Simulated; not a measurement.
# Cl8Be4, a composed functional: a self-consistent calculation at fixed positions

Program: an electronic-structure code (development build), plane waves with its own PAW datasets. The cell is a crystal's, with a point defect. It was generated, and needn't be a real material.

## Input

Lengths are in Å, energies in eV and positions fractional. Keys for the starting density, mixing and convergence are left out.

```yaml
crystal:
  lattice:
    - [2.611235, 4.825927, 7.796106]
    - [5.247362, -0.036398, 0.014374]
    - [2.582802, 4.833909, -2.594111]
  atoms:
    - { symbol: Cl, position: [0.065181, 0.058513, 0.179909] }
    - { symbol: Cl, position: [0.55848, 0.109264, 0.64054] }
    - { symbol: Be, position: [0.477011, 0.85201, 0.384767] }
    - { symbol: Cl, position: [0.940822, 0.940754, 0.854707] }
    - { symbol: Cl, position: [0.213491, 0.329513, 0.600676] }
    - { symbol: Cl, position: [0.706569, 0.347052, 0.0878] }
    - { symbol: Cl, position: [0.331505, 0.683872, 0.914055] }
    - { symbol: Cl, position: [0.813124, 0.652942, 0.416785] }
    - { symbol: Be, position: [0.125485, 0.013026, 0.871684] }
    - { symbol: Be, position: [0.61135, 0.995307, 0.386406] }
    - { symbol: Be, position: [0.383145, 0.944519, 0.641309] }
    - { symbol: Cl, position: [0.82825, 0.003942, 0.123746] }
kpoints:
  mp_grid: { grid: [2, 4, 4], shift: [0.5, 0.0, 0.0] }
magnetization:
  spin_polarized: false
scf:
  occupations: { method: gaussian, width: 0.1883 }
  lower_state_search: "off"
hamiltonian:
  pseudopotentials: { kind: paw }
  xc: { exchange: r2scan, correlation: pbesol }
basis:
  ecutwfc: 500
```

## Result

- Free energy: -9062.9309 eV per cell, -755.2442 eV per atom (its zero depends on the PAW datasets)
- Energy extrapolated to zero smearing: -9062.8543 eV per cell
- Valence electrons: 64
- k-points at the start of the run: 16
- Spin: not polarised

Electrons near each atom are the smooth valence density's integral over a sphere (radii in Å: Cl 1.28, Be 1.31). The spheres may overlap, only waves up to 11 Å⁻¹ are summed, and the values aren't ionic charges.

| Atom | Electrons |
|---|---|
| Cl 1 | 6.39 |
| Cl 2 | 6.41 |
| Be 3 | 1.91 |
| Cl 4 | 6.65 |
| Cl 5 | 6.31 |
| Cl 6 | 6.66 |
| Cl 7 | 6.42 |
| Cl 8 | 6.47 |
| Be 9 | 2.64 |
| Be 10 | 2.79 |
| Be 11 | 3.02 |
| Cl 12 | 7.41 |

Long-wave Fourier components of the smooth valence density, as its integral over the cell times exp(-iG·r), in electrons:

| h k l | d, Å | Re | Im |
|---|---|---|---|
| 1 0 0 | 9.153 | 4.99 | 6.32 |
| 0 0 1 | 5.494 | 4.32 | 0.47 |
| 1 0 1 | 4.850 | 17.0 | -3.80 |
| 0 1 0 | 4.642 | 12.4 | -2.03 |
| 1 1 1 | 4.588 | 18.8 | -4.22 |
| 1 0 -1 | 4.582 | -3.84 | 7.82 |
| 2 0 0 | 4.577 | -5.56 | 2.59 |
| 1 1 0 | 4.576 | 5.80 | 4.62 |
| 0 1 1 | 4.531 | 4.69 | 1.40 |
| 1 -1 0 | 3.809 | 5.36 | 2.10 |
| 2 1 1 | 3.775 | -3.95 | 5.98 |
| 2 1 0 | 3.702 | -0.52 | -0.36 |
| 1 -1 -1 | 3.682 | 3.63 | 7.29 |
| 2 0 1 | 3.633 | -2.25 | 7.50 |

This state isn't known to be the ground state.
